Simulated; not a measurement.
# Ni4La2, r2SCAN: a self-consistent calculation at fixed positions

Program: an electronic-structure code (development build), plane waves with its own PAW datasets. The cell is a known structure type with other elements put in, at an estimated volume. It was generated, and needn't be a real material.

## Input

Lengths are in Å, energies in eV and positions fractional. Keys for the starting density, mixing and convergence are left out.

```yaml
crystal:
  lattice:
    - [0.0, 3.707012, 3.707012]
    - [3.707012, 0.0, 3.707012]
    - [3.707012, 3.707012, 0.0]
  atoms:
    - { symbol: Ni, position: [0.625, 0.625, 0.625] }
    - { symbol: Ni, position: [0.125, 0.625, 0.625] }
    - { symbol: Ni, position: [0.625, 0.625, 0.125] }
    - { symbol: Ni, position: [0.625, 0.125, 0.625] }
    - { symbol: La, position: [0.0, 0.0, 0.0] }
    - { symbol: La, position: [0.25, 0.25, 0.25] }
kpoints:
  mp_grid: { grid: [4, 4, 4], shift: [0.0, 0.0, 0.0] }
magnetization:
  spin_polarized: false
scf:
  occupations: { method: fermi_dirac }
  lower_state_search: "off"
hamiltonian:
  pseudopotentials: { kind: paw }
  xc: r2scan
basis:
  ecutwfc: 500
```

## Result

- Free energy: -35912.0365 eV per cell, -5985.3394 eV per atom (its zero depends on the PAW datasets)
- Energy extrapolated to zero smearing: -35911.9813 eV per cell
- Valence electrons: 94
- k-points at the start of the run: 8
- Spin: not polarised

Electrons near each atom are the smooth valence density's integral over a sphere (radii in Å: Ni 1.38, La 1.40). The spheres may overlap, only waves up to 11 Å⁻¹ are summed, and the values aren't ionic charges.

| Atom | Electrons |
|---|---|
| Ni 1 | 17.60 |
| Ni 2 | 17.60 |
| Ni 3 | 17.60 |
| Ni 4 | 17.60 |
| La 5 | 8.43 |
| La 6 | 8.43 |

Long-wave Fourier components of the smooth valence density, as its integral over the cell times exp(-iG·r), in electrons:

| h k l | d, Å | Re | Im |
|---|---|---|---|
| 1 1 1 | 4.280 | -15.6 | -15.6 |
| 0 0 1 | 4.280 | -15.6 | 15.6 |
| 0 1 0 | 4.280 | -15.6 | 15.6 |
| 1 0 0 | 4.280 | -15.6 | 15.6 |
| 1 1 2 | 2.621 | 6.05 | 0.00 |
| 1 2 1 | 2.621 | 6.05 | 0.00 |
| 1 -1 0 | 2.621 | 6.05 | 0.00 |
| 2 1 1 | 2.621 | 6.05 | 0.00 |
| 0 1 -1 | 2.621 | 6.05 | 0.00 |
| 1 0 -1 | 2.621 | 6.05 | 0.00 |
| 0 1 2 | 2.235 | 18.2 | 18.2 |
| 0 2 1 | 2.235 | 18.2 | 18.2 |
| 1 0 2 | 2.235 | 18.2 | 18.2 |
| 1 2 0 | 2.235 | 18.2 | 18.2 |

This state isn't known to be the ground state.
